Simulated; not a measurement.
# CaMgC2O6, PBE: a self-consistent calculation at fixed positions

Program: an electronic-structure code (development build), plane waves with its own PAW datasets. The cell is strained, with displaced atoms. It was generated, and needn't be a real material.

## Input

Lengths are in Å, energies in eV and positions fractional. Keys for the starting density, mixing and convergence are left out.

```yaml
crystal:
  lattice:
    - [2.383284, 4.323795, -0.068011]
    - [-2.348166, 4.30352, -0.081439]
    - [0.003354, -2.972544, 5.486578]
  atoms:
    - { symbol: Ca, position: [0.009484, 0.97634, 0.978747] }
    - { symbol: Mg, position: [0.516466, 0.483154, 0.496495] }
    - { symbol: C, position: [0.244118, 0.235766, 0.71679] }
    - { symbol: C, position: [0.740814, 0.758073, 0.257133] }
    - { symbol: O, position: [0.492364, 0.967286, 0.73987] }
    - { symbol: O, position: [0.282544, 0.479601, 0.722691] }
    - { symbol: O, position: [0.96751, 0.264228, 0.7339] }
    - { symbol: O, position: [0.52186, 0.031017, 0.257685] }
    - { symbol: O, position: [0.702467, 0.521183, 0.269189] }
    - { symbol: O, position: [0.060542, 0.734778, 0.285461] }
kpoints:
  mp_grid: { grid: [5, 5, 4], shift: [0.5, 0.5, 0.5] }
magnetization:
  spin_polarized: false
scf:
  occupations: { method: fermi_dirac, width: 0.0568 }
  lower_state_search: "off"
hamiltonian:
  pseudopotentials: { kind: paw }
  xc: pbe
basis:
  ecutwfc: 420
```

## Result

- Free energy: -7652.6359 eV per cell, -765.2636 eV per atom (its zero depends on the PAW datasets)
- Energy extrapolated to zero smearing: -7652.6359 eV per cell
- Valence electrons: 64
- k-points at the start of the run: 50
- Spin: not polarised

Electrons near each atom are the smooth valence density's integral over a sphere (radii in Å: Ca 1.40, Mg 1.40, C 1.06, O 0.95). The spheres may overlap, only waves up to 11 Å⁻¹ are summed, and the values aren't ionic charges.

| Atom | Electrons |
|---|---|
| Ca 1 | 8.46 |
| Mg 2 | 9.46 |
| C 3 | 5.94 |
| C 4 | 5.82 |
| O 5 | 6.07 |
| O 6 | 5.98 |
| O 7 | 5.92 |
| O 8 | 6.15 |
| O 9 | 5.93 |
| O 10 | 5.78 |

Long-wave Fourier components of the smooth valence density, as the integral over the cell of the density times exp(-iG·r), in electrons:

| h k l | d, Å | Re | Im |
|---|---|---|---|
| 0 0 1 | 5.434 | -5.59 | 0.83 |
| 1 1 -1 | 4.205 | -3.50 | 0.43 |
| 1 0 0 | 4.022 | -3.94 | -0.16 |
| 0 1 0 | 3.986 | -1.81 | 0.30 |
| 1 1 0 | 3.757 | 3.02 | 0.59 |
| 1 0 -1 | 3.725 | 0.97 | -2.24 |
| 0 1 -1 | 3.719 | 1.27 | 0.36 |
| 1 1 -2 | 3.015 | 22.9 | -2.08 |
| 1 0 1 | 2.895 | 22.3 | 1.46 |
| 0 1 1 | 2.871 | 24.6 | 2.27 |
| 0 0 2 | 2.717 | -16.1 | 1.52 |
| 0 1 -2 | 2.588 | 1.96 | -1.01 |
| 1 0 -2 | 2.582 | 3.16 | -1.48 |
| 1 1 1 | 2.558 | 0.90 | -0.72 |

This state isn't known to be the ground state.
